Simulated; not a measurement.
# O6Ti2B2, PBE with on-site exact exchange: a self-consistent calculation at fixed positions

Program: an electronic-structure code (development build), plane waves with its own PAW datasets. The cell is strained, with displaced atoms. It was generated, and needn't be a real material.

## Input

Lengths are in Å, energies in eV and positions fractional. Keys for the starting density, mixing and convergence are left out.

```yaml
crystal:
  lattice:
    - [2.377967, 4.177776, -0.008306]
    - [-2.197965, 4.073852, -0.010243]
    - [-0.057934, -2.761961, 4.984274]
  atoms:
    - { symbol: O, position: [0.9618, 0.259337, 0.765993] }
    - { symbol: O, position: [0.558335, 0.956, 0.775786] }
    - { symbol: O, position: [0.275356, 0.516787, 0.746362] }
    - { symbol: O, position: [0.035532, 0.797978, 0.266595] }
    - { symbol: O, position: [0.405717, 0.044195, 0.219903] }
    - { symbol: O, position: [0.740254, 0.504024, 0.264878] }
    - { symbol: Ti, position: [0.985009, 0.028192, 0.010988], spin: 0.0 }
    - { symbol: Ti, position: [0.494685, 0.532625, 0.499793], spin: -2.16 }
    - { symbol: B, position: [0.231398, 0.247665, 0.749882] }
    - { symbol: B, position: [0.705982, 0.771176, 0.223025] }
kpoints:
  mp_grid: { grid: [5, 5, 4], shift: [0.0, 0.0, 0.0] }
magnetization:
  spin_polarized: true
scf:
  occupations: { method: fermi_dirac }
  lower_state_search: "off"
hamiltonian:
  pseudopotentials: { kind: paw }
  xc: pbe
  hubbard:
    projectors: all-electron-ortho-atomic
    sites: [{ species: Ti, l: d, exx: { coeff: 0.2 } }]
basis:
  ecutwfc: 420
```

## Result

- Free energy: -8720.7199 eV per cell, -872.0720 eV per atom (its zero depends on the PAW datasets)
- Valence electrons: 66
- Spin: collinear
- Total spin moment of the cell: about -2.0 μB

Electrons near each atom are the smooth valence density's integral over a sphere (radii in Å: O 0.95, Ti 1.40, B 1.15). The spheres may overlap, only waves up to 11 Å⁻¹ are summed, and the values aren't ionic charges. The spin moments are the program's own, from other spheres that don't overlap.

| Atom | Electrons | Spin moment, μB |
|---|---|---|
| O 1 | 5.99 | 0.00 |
| O 2 | 5.93 | 0.00 |
| O 3 | 5.89 | 0.01 |
| O 4 | 5.82 | 0.00 |
| O 5 | 6.01 | 0.01 |
| O 6 | 6.04 | 0.00 |
| Ti 7 | 11.48 | -0.66 |
| Ti 8 | 11.07 | -0.73 |
| B 9 | 5.45 | 0.00 |
| B 10 | 5.50 | 0.00 |

Long-wave Fourier components of the smooth valence density, as its integral over the cell times exp(-iG·r), in electrons:

| h k l | d, Å | Re | Im |
|---|---|---|---|
| 0 0 1 | 4.978 | 1.60 | -0.55 |
| 1 1 -1 | 3.979 | 0.56 | 1.25 |
| 1 0 0 | 3.931 | -0.41 | -0.48 |
| 0 1 0 | 3.794 | 1.14 | 0.68 |
| 1 1 0 | 3.602 | 8.27 | -4.32 |
| 1 0 -1 | 3.580 | 8.43 | 1.91 |
| 0 1 -1 | 3.479 | 8.52 | -1.44 |
| 1 1 -2 | 2.774 | 18.7 | -0.05 |
| 1 0 1 | 2.751 | 16.8 | -0.24 |
| 0 1 1 | 2.701 | 22.1 | -5.26 |
| 0 0 2 | 2.489 | -12.3 | 0.81 |
| 1 1 1 | 2.413 | -3.59 | -1.10 |
| 1 0 -2 | 2.411 | 1.82 | 0.24 |
| 2 1 -1 | 2.403 | 0.78 | 0.01 |

This state isn't known to be the ground state.
